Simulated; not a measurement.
# Fe4Zr12, a composed functional: a self-consistent calculation at fixed positions

Program: an electronic-structure code (development build), plane waves with its own PAW datasets. The cell is a slab in vacuum. It was generated, and needn't be a real material.

## Input

Lengths are in Å, energies in eV and positions fractional. Keys for the starting density, mixing and convergence are left out.

```yaml
crystal:
  lattice:
    - [10.911971, 0.0, 0.0]
    - [-0.525517, 3.238854, 0.0]
    - [0.0, 0.0, 20.097612]
  atoms:
    - { symbol: Fe, position: [0.69609, 0.811807, 0.051347], spin: 4.0 }
    - { symbol: Fe, position: [0.393994, 0.242245, 0.294932], spin: -4.0 }
    - { symbol: Fe, position: [0.026931, 0.569984, 0.189015], spin: 4.0 }
    - { symbol: Fe, position: [0.725572, 0.95601, 0.442495], spin: -4.0 }
    - { symbol: Zr, position: [0.483906, 0.762584, 0.219861], spin: 0.0 }
    - { symbol: Zr, position: [0.203778, 0.148816, 0.454284], spin: 0.0 }
    - { symbol: Zr, position: [0.214636, 0.63317, 0.025659], spin: 0.0 }
    - { symbol: Zr, position: [0.933441, 0.983938, 0.27924], spin: 0.0 }
    - { symbol: Zr, position: [0.739782, 0.388966, 0.161998], spin: 0.0 }
    - { symbol: Zr, position: [0.442227, 0.792038, 0.419657], spin: 0.0 }
    - { symbol: Zr, position: [0.231546, 0.135688, 0.176058], spin: 0.0 }
    - { symbol: Zr, position: [0.926575, 0.574845, 0.420146], spin: 0.0 }
    - { symbol: Zr, position: [0.966662, 0.012138, 0.087126], spin: 0.0 }
    - { symbol: Zr, position: [0.670684, 0.385716, 0.322414], spin: 0.0 }
    - { symbol: Zr, position: [0.47006, 0.228455, 0.068337], spin: 0.0 }
    - { symbol: Zr, position: [0.186389, 0.711417, 0.304758], spin: 0.0 }
kpoints:
  mp_grid: { grid: [2, 6, 1], shift: [0.0, 0.0, 0.0] }
magnetization:
  spin_polarized: true
scf:
  occupations: { method: fermi_dirac, width: 0.1495 }
hamiltonian:
  pseudopotentials: { kind: paw }
  xc: { exchange: { rpw86: 0.6, slater: 0.4 }, correlation: lyp }
basis:
  ecutwfc: 420
```

## Result

- Free energy: -67580.2629 eV per cell, -4223.7664 eV per atom (its zero depends on the PAW datasets)
- Energy extrapolated to zero smearing: -67579.2269 eV per cell
- Valence electrons: 208
- k-points at the start of the run: 8
- Spin: collinear

Electrons near each atom are the smooth valence density's integral over a sphere (radii in Å: Fe 1.40, Zr 1.40). The spheres may overlap, only waves up to 11 Å⁻¹ are summed, and the values aren't ionic charges. The spin moments are the program's own, from other spheres that don't overlap.

| Atom | Electrons | Spin moment, μB |
|---|---|---|
| Fe 1 | 15.26 | 2.38 |
| Fe 2 | 15.92 | 0.03 |
| Fe 3 | 15.85 | -0.27 |
| Fe 4 | 15.27 | -2.35 |
| Zr 5 | 10.20 | 0.00 |
| Zr 6 | 9.92 | -0.01 |
| Zr 7 | 9.88 | -0.01 |
| Zr 8 | 10.05 | 0.01 |
| Zr 9 | 9.94 | -0.14 |
| Zr 10 | 9.88 | 0.07 |
| Zr 11 | 10.03 | 0.00 |
| Zr 12 | 9.94 | 0.18 |
| Zr 13 | 9.97 | -0.03 |
| Zr 14 | 9.91 | 0.10 |
| Zr 15 | 9.88 | -0.13 |
| Zr 16 | 10.05 | 0.00 |

Long-wave Fourier components of the smooth valence density, as its integral over the cell times exp(-iG·r), in electrons:

| h k l | d, Å | Re | Im |
|---|---|---|---|
| 0 0 1 | 20.098 | 4.55 | -134 |
| 1 0 0 | 10.771 | -0.59 | 0.36 |
| 0 0 2 | 10.049 | -4.13 | -1.67 |
| 1 0 1 | 9.494 | -0.92 | -2.19 |
| 1 0 -1 | 9.494 | 6.21 | 0.12 |
| 1 0 2 | 7.348 | -1.95 | 4.38 |
| 1 0 -2 | 7.348 | -5.40 | 25.2 |
| 0 0 3 | 6.699 | 0.71 | -36.6 |
| 1 0 3 | 5.689 | 4.64 | -1.63 |
| 1 0 -3 | 5.689 | -41.7 | -5.19 |
| 2 0 0 | 5.386 | -8.70 | -1.24 |
| 2 0 1 | 5.202 | 10.5 | -17.8 |
| 2 0 -1 | 5.202 | 0.89 | -5.15 |
| 0 0 4 | 5.024 | 13.1 | 2.98 |

This state isn't known to be the ground state.
